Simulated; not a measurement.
# Lu4In4Rh4, r2SCAN: a self-consistent calculation at fixed positions

Program: an electronic-structure code (development build), plane waves with its own PAW datasets. The cell matches entry 1534746 of the Crystallography Open Database, at 1.002 times its volume per atom.

## Input

Lengths are in Å, energies in eV and positions fractional. Keys for the starting density, mixing and convergence are left out.

```yaml
crystal:
  lattice:
    - [6.906654, 0.0, 0.0]
    - [0.0, 4.133387, 0.0]
    - [0.0, 0.0, 8.48649]
  atoms:
    - { symbol: Lu, position: [0.03837, 0.25, 0.82488] }
    - { symbol: Lu, position: [0.46163, 0.75, 0.32488] }
    - { symbol: Lu, position: [0.53837, 0.25, 0.67512] }
    - { symbol: Lu, position: [0.96163, 0.75, 0.17512] }
    - { symbol: In, position: [0.14215, 0.25, 0.44103] }
    - { symbol: In, position: [0.35785, 0.75, 0.94103] }
    - { symbol: In, position: [0.64215, 0.25, 0.05897] }
    - { symbol: In, position: [0.85785, 0.75, 0.55897] }
    - { symbol: Rh, position: [0.74589, 0.25, 0.36541] }
    - { symbol: Rh, position: [0.75411, 0.75, 0.86541] }
    - { symbol: Rh, position: [0.24589, 0.25, 0.13459] }
    - { symbol: Rh, position: [0.25411, 0.75, 0.63459] }
kpoints:
  mp_grid: { grid: [3, 4, 2], shift: [0.0, 0.0, 0.0] }
magnetization:
  spin_polarized: false
scf:
  occupations: { method: methfessel_paxton, width: 0.1275 }
  lower_state_search: "off"
hamiltonian:
  pseudopotentials: { kind: paw }
  xc: r2scan
basis:
  ecutwfc: 500
```

## Result

- Free energy: -107093.0975 eV per cell, -8924.4248 eV per atom (its zero depends on the PAW datasets)
- Energy extrapolated to zero smearing: -107093.0954 eV per cell
- Valence electrons: 220
- k-points at the start of the run: 12
- Spin: not polarised

Electrons near each atom are the smooth valence density's integral over a sphere (radii in Å: Lu 1.40, In 1.40, Rh 1.40). The spheres may overlap, only waves up to 11 Å⁻¹ are summed, and the values aren't ionic charges.

| Atom | Electrons |
|---|---|
| Lu 1 | 22.86 |
| Lu 2 | 22.86 |
| Lu 3 | 22.86 |
| Lu 4 | 22.86 |
| In 5 | 11.68 |
| In 6 | 11.68 |
| In 7 | 11.68 |
| In 8 | 11.68 |
| Rh 9 | 16.41 |
| Rh 10 | 16.41 |
| Rh 11 | 16.41 |
| Rh 12 | 16.41 |

Long-wave Fourier components of the smooth valence density, as the integral over the cell of the density times exp(-iG·r), in electrons:

| h k l | d, Å | Re | Im |
|---|---|---|---|
| 1 0 1 | 5.357 | 14.2 | 0.00 |
| 1 0 -1 | 5.357 | 14.2 | 0.00 |
| 0 0 2 | 4.243 | -25.6 | 0.00 |
| 0 1 1 | 3.716 | 17.7 | 0.00 |
| 0 1 -1 | 3.716 | -17.7 | 0.00 |
| 1 0 2 | 3.615 | -16.0 | 0.00 |
| 1 0 -2 | 3.615 | 16.0 | 0.00 |
| 2 0 0 | 3.453 | 10.2 | 0.00 |
| 1 1 1 | 3.272 | -14.7 | 0.00 |
| 1 1 -1 | 3.272 | -14.7 | 0.00 |
| 1 -1 1 | 3.272 | 14.7 | 0.00 |
| 1 -1 -1 | 3.272 | 14.7 | 0.00 |
| 2 0 1 | 3.199 | 16.2 | 0.00 |
| 2 0 -1 | 3.199 | -16.2 | 0.00 |

This state isn't known to be the ground state.
